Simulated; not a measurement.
# Ni3Se2Co2, PBE: a self-consistent calculation at fixed positions

Program: an electronic-structure code (development build), plane waves with its own PAW datasets. The cell is a known structure type with other elements put in, at an estimated volume. It was generated, and needn't be a real material.

## Input

Lengths are in Å, energies in eV and positions fractional. Keys for the starting density, mixing and convergence are left out.

```yaml
crystal:
  lattice:
    - [2.483057, 4.300776, 0.0]
    - [-2.483057, 4.300776, 0.0]
    - [0.0, -2.867184, 4.210414]
  atoms:
    - { symbol: Ni, position: [0.0, 0.0, 0.5] }
    - { symbol: Ni, position: [0.5, 0.0, 0.5] }
    - { symbol: Ni, position: [0.0, 0.5, 0.5] }
    - { symbol: Se, position: [0.2809, 0.2809, 0.8427] }
    - { symbol: Se, position: [0.7191, 0.7191, 0.1573] }
    - { symbol: Co, position: [0.5, 0.5, 0.5] }
    - { symbol: Co, position: [0.0, 0.0, 0.0] }
kpoints:
  mp_grid: { grid: [5, 5, 4], shift: [0.0, 0.0, 0.0] }
magnetization:
  spin_polarized: false
scf:
  occupations: { method: tetrahedron }
  lower_state_search: "off"
hamiltonian:
  pseudopotentials: { kind: paw }
  xc: pbe
basis:
  ecutwfc: 420
```

## Result

- Free energy: -38704.7475 eV per cell, -5529.2496 eV per atom (its zero depends on the PAW datasets)
- Valence electrons: 120
- k-points at the start of the run: 33
- Spin: not polarised

Electrons near each atom are the smooth valence density's integral over a sphere (radii in Å: Ni 1.38, Se 1.40, Co 1.39). The spheres may overlap, only waves up to 11 Å⁻¹ are summed, and the values aren't ionic charges.

| Atom | Electrons |
|---|---|
| Ni 1 | 18.81 |
| Ni 2 | 18.81 |
| Ni 3 | 18.81 |
| Se 4 | 16.01 |
| Se 5 | 16.01 |
| Co 6 | 16.52 |
| Co 7 | 16.43 |

Long-wave Fourier components of the smooth valence density, as its integral over the cell times exp(-iG·r), in electrons:

| h k l | d, Å | Re | Im |
|---|---|---|---|
| 0 0 1 | 4.210 | -32.3 | 0.00 |
| 0 1 0 | 4.071 | 10.4 | 0.00 |
| 1 0 0 | 4.071 | 10.4 | 0.00 |
| 1 1 -1 | 4.071 | 10.4 | 0.00 |
| 0 1 -1 | 3.555 | -9.50 | 0.00 |
| 1 0 -1 | 3.555 | -9.50 | 0.00 |
| 1 1 0 | 3.555 | -9.50 | 0.00 |
| 0 1 1 | 2.545 | 24.2 | 0.00 |
| 1 0 1 | 2.545 | 24.2 | 0.00 |
| 1 1 -2 | 2.545 | 24.2 | 0.00 |
| 1 2 -1 | 2.483 | 29.2 | 0.00 |
| 1 -1 0 | 2.483 | 29.2 | 0.00 |
| 2 1 -1 | 2.483 | 29.2 | 0.00 |
| 0 1 -2 | 2.178 | -2.70 | 0.00 |

This state isn't known to be the ground state.
